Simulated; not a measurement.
# B2Rh2La2, r2SCAN +U with spin-orbit coupling: a self-consistent calculation at fixed positions

Program: an electronic-structure code (development build), plane waves with its own PAW datasets. The cell is a known structure type with other elements put in, at an estimated volume. It was generated, and needn't be a real material.

## Input

Lengths are in Å, energies in eV and positions fractional. Keys for the starting density, mixing and convergence are left out.

```yaml
crystal:
  lattice:
    - [0.0, 3.846097, 0.0]
    - [3.846097, 0.0, 0.0]
    - [1.923049, 1.923049, -6.86639]
  atoms:
    - { symbol: B, position: [0.0, 0.0, 0.0] }
    - { symbol: B, position: [0.75, 0.25, 0.5] }
    - { symbol: Rh, position: [0.16511, 0.16511, 0.66978] }
    - { symbol: Rh, position: [0.91511, 0.41511, 0.16978] }
    - { symbol: La, position: [0.5808, 0.5808, 0.8384] }
    - { symbol: La, position: [0.3308, 0.8308, 0.3384] }
kpoints:
  mp_grid: { grid: [5, 5, 3], shift: [0.0, 0.0, 0.0] }
magnetization:
  noncollinear: true
  spin_orbit: true
scf:
  occupations: { method: fermi_dirac, width: 0.0828 }
hamiltonian:
  pseudopotentials: { kind: paw_fr }
  xc: r2scan
  hubbard:
    projectors: all-electron-ortho-atomic
    sites: [{ species: Rh, l: d, u: 6.28, j: 0.53 }]
basis:
  ecutwfc: 500
```

## Result

- Free energy: -25625.9694 eV per cell, -4270.9949 eV per atom (its zero depends on the PAW datasets)
- Energy extrapolated to zero smearing: -25625.9229 eV per cell
- Valence electrons: 62
- k-points at the start of the run: 24
- Spin: spinor wavefunctions, with every site's spin moment under 0.01 μB

Electrons near each atom are the smooth valence density's integral over a sphere (radii in Å: B 1.15, Rh 1.40, La 1.40). The spheres may overlap, only waves up to 11 Å⁻¹ are summed, and the values aren't ionic charges.

| Atom | Electrons |
|---|---|
| B 1 | 2.65 |
| B 2 | 2.65 |
| Rh 3 | 16.75 |
| Rh 4 | 16.75 |
| La 5 | 8.32 |
| La 6 | 8.32 |

Eigenvalues of the Hubbard occupation matrices (spin and orbital together):

- Rh 3 4d: 0.78 0.78 0.83 0.83 0.85 0.85 0.88 0.88 0.90 0.90
- Rh 4 4d: 0.78 0.78 0.83 0.83 0.85 0.85 0.88 0.88 0.90 0.90

Long-wave Fourier components of the smooth valence density, as its integral over the cell times exp(-iG·r), in electrons:

| h k l | d, Å | Re | Im |
|---|---|---|---|
| 0 1 0 | 3.704 | -4.77 | -11.6 |
| 0 1 1 | 3.704 | -4.77 | 11.6 |
| 1 0 0 | 3.704 | 11.6 | -4.77 |
| 1 0 1 | 3.704 | 11.6 | 4.77 |
| 0 0 2 | 3.433 | -13.9 | -11.5 |
| 0 1 2 | 2.945 | -13.2 | 6.00 |
| 1 0 2 | 2.945 | -6.00 | -13.2 |
| 0 1 -1 | 2.945 | -13.2 | -6.00 |
| 1 0 -1 | 2.945 | -6.00 | 13.2 |
| 1 -1 1 | 2.529 | -3.96 | 20.9 |
| 1 -1 -1 | 2.529 | -3.96 | -20.9 |
| 1 1 0 | 2.529 | -3.96 | -20.9 |
| 1 1 2 | 2.529 | -3.97 | 20.9 |
| 0 1 3 | 2.235 | 14.1 | -2.19 |

This state isn't known to be the ground state.
